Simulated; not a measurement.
# F6K2N, r2SCAN: a self-consistent calculation at fixed positions

Program: an electronic-structure code (development build), plane waves with its own PAW datasets. The cell is a known structure type with other elements put in, then strained and with its atoms displaced. It was generated, and needn't be a real material.

## Input

Lengths are in Å, energies in eV and positions fractional. Keys for the starting density, mixing and convergence are left out.

```yaml
crystal:
  lattice:
    - [5.708871, -0.023255, 0.013998]
    - [-2.874575, 4.969903, -0.056274]
    - [0.011246, -0.04571, 4.61404]
  atoms:
    - { symbol: F, position: [0.133375, 0.805206, 0.215067] }
    - { symbol: F, position: [0.165807, 0.33453, 0.213333] }
    - { symbol: F, position: [0.730204, 0.862904, 0.217303] }
    - { symbol: F, position: [0.818343, 0.163105, 0.749647] }
    - { symbol: F, position: [0.30324, 0.128709, 0.776256] }
    - { symbol: F, position: [0.815312, 0.658573, 0.777558] }
    - { symbol: K, position: [0.320812, 0.658715, 0.702792] }
    - { symbol: K, position: [0.67834, 0.3535, 0.269092] }
    - { symbol: "N", position: [0.997633, 0.971349, 0.005292] }
kpoints:
  mp_grid: { grid: [4, 4, 4], shift: [0.0, 0.0, 0.0] }
magnetization:
  spin_polarized: false
scf:
  occupations: { method: fermi_dirac, width: 0.0431 }
  lower_state_search: "off"
hamiltonian:
  pseudopotentials: { kind: paw }
  xc: r2scan
basis:
  ecutwfc: 500
```

## Result

- Free energy: -8321.2506 eV per cell, -924.5834 eV per atom (its zero depends on the PAW datasets)
- Energy extrapolated to zero smearing: -8321.2221 eV per cell
- Valence electrons: 65
- k-points at the start of the run: 36
- Spin: not polarised

Electrons near each atom are the smooth valence density's integral over a sphere (radii in Å: F 0.96, K 1.40, N 1.02). The spheres may overlap, only waves up to 11 Å⁻¹ are summed, and the values aren't ionic charges.

| Atom | Electrons |
|---|---|
| F 1 | 6.56 |
| F 2 | 6.55 |
| F 3 | 6.59 |
| F 4 | 6.53 |
| F 5 | 6.55 |
| F 6 | 6.56 |
| K 7 | 7.81 |
| K 8 | 7.83 |
| N 9 | 4.07 |

Long-wave Fourier components of the smooth valence density, as its integral over the cell times exp(-iG·r), in electrons:

| h k l | d, Å | Re | Im |
|---|---|---|---|
| 1 -1 0 | 4.965 | 4.41 | -1.93 |
| 0 1 0 | 4.957 | 3.29 | 1.45 |
| 1 0 0 | 4.930 | 7.87 | 1.74 |
| 0 0 1 | 4.613 | 7.27 | 0.03 |
| 0 1 -1 | 3.411 | 4.95 | -0.77 |
| 1 -1 1 | 3.403 | 5.58 | -3.86 |
| 1 0 -1 | 3.378 | 4.19 | 3.06 |
| 1 0 1 | 3.359 | 6.69 | -3.06 |
| 1 -1 -1 | 3.356 | 6.39 | -0.27 |
| 0 1 1 | 3.344 | 4.91 | 2.32 |
| 1 -2 0 | 2.870 | 1.28 | -1.47 |
| 2 -1 0 | 2.854 | 2.87 | 1.16 |
| 1 1 0 | 2.850 | 2.55 | 2.60 |
| 2 -2 0 | 2.482 | -14.2 | -1.03 |

This state isn't known to be the ground state.
